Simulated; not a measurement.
# C5NH4F, PBE: a self-consistent calculation at fixed positions

Program: an electronic-structure code (development build), plane waves with its own PAW datasets. The system is an isolated atom, molecule or cluster in a periodic box.

## Input

Lengths are in Å, energies in eV and positions fractional. Keys for the starting density, mixing and convergence are left out.

```yaml
crystal:
  lattice:
    - [11.438494, 0.0, 0.0]
    - [0.0, 10.721662, 0.0]
    - [0.0, 0.0, 10.903131]
  atoms:
    - { symbol: C, position: [0.611506869, 0.450546618, 0.584291329] }
    - { symbol: C, position: [0.492968501, 0.410780488, 0.594413157] }
    - { symbol: C, position: [0.411600626, 0.46896359, 0.514730501] }
    - { symbol: C, position: [0.457899215, 0.554003519, 0.420524235] }
    - { symbol: C, position: [0.576594832, 0.587225506, 0.422903815] }
    - { symbol: "N", position: [0.648406777, 0.531856933, 0.499324899] }
    - { symbol: H, position: [0.671875755, 0.403126648, 0.644424727] }
    - { symbol: H, position: [0.465723945, 0.350062064, 0.655764278] }
    - { symbol: H, position: [0.328124245, 0.446493404, 0.506538616] }
    - { symbol: F, position: [0.386053358, 0.613676368, 0.344235722] }
    - { symbol: H, position: [0.609171711, 0.649937936, 0.350227962] }
kpoints:
  mp_grid: { grid: [1, 1, 1], shift: [0.0, 0.0, 0.0] }
magnetization:
  spin_polarized: false
scf:
  occupations: { method: fixed }
  lower_state_search: "off"
hamiltonian:
  pseudopotentials: { kind: paw }
  xc: pbe
basis:
  ecutwfc: 420
```

## Result

- Free energy: -2508.6945 eV per cell, -228.0631 eV per atom (its zero depends on the PAW datasets)
- Valence electrons: 36
- k-points at the start of the run: 1
- Spin: not polarised

Electrons near each atom are the smooth valence density's integral over a sphere (radii in Å: C 1.06, N 1.02, H 0.66, F 0.96). The spheres may overlap, only waves up to 11 Å⁻¹ are summed, and the values aren't ionic charges.

| Atom | Electrons |
|---|---|
| C 1 | 4.78 |
| C 2 | 4.71 |
| C 3 | 4.63 |
| C 4 | 4.94 |
| C 5 | 4.89 |
| N 6 | 5.50 |
| H 7 | 0.89 |
| H 8 | 1.01 |
| H 9 | 1.01 |
| F 10 | 6.84 |
| H 11 | 0.85 |

Long-wave Fourier components of the smooth valence density, as its integral over the cell times exp(-iG·r), in electrons:

| h k l | d, Å | Re | Im |
|---|---|---|---|
| 1 0 0 | 11.438 | -27.8 | 0.93 |
| 0 0 1 | 10.903 | -28.4 | -4.13 |
| 0 1 0 | 10.722 | -30.2 | 4.02 |
| 1 0 1 | 7.892 | 17.6 | 1.11 |
| 1 0 -1 | 7.892 | 26.1 | -5.15 |
| 1 1 0 | 7.822 | 24.6 | -4.15 |
| 1 -1 0 | 7.822 | 21.8 | 1.44 |
| 0 1 1 | 7.645 | 32.7 | 0.57 |
| 0 1 -1 | 7.645 | 16.0 | -5.15 |
| 1 1 1 | 6.356 | -22.0 | 0.09 |
| 1 1 -1 | 6.356 | -15.5 | 7.21 |
| 1 -1 1 | 6.356 | -8.30 | -0.39 |
| 1 -1 -1 | 6.356 | -28.5 | 1.46 |
| 2 0 0 | 5.719 | 9.87 | 0.67 |

This state isn't known to be the ground state.
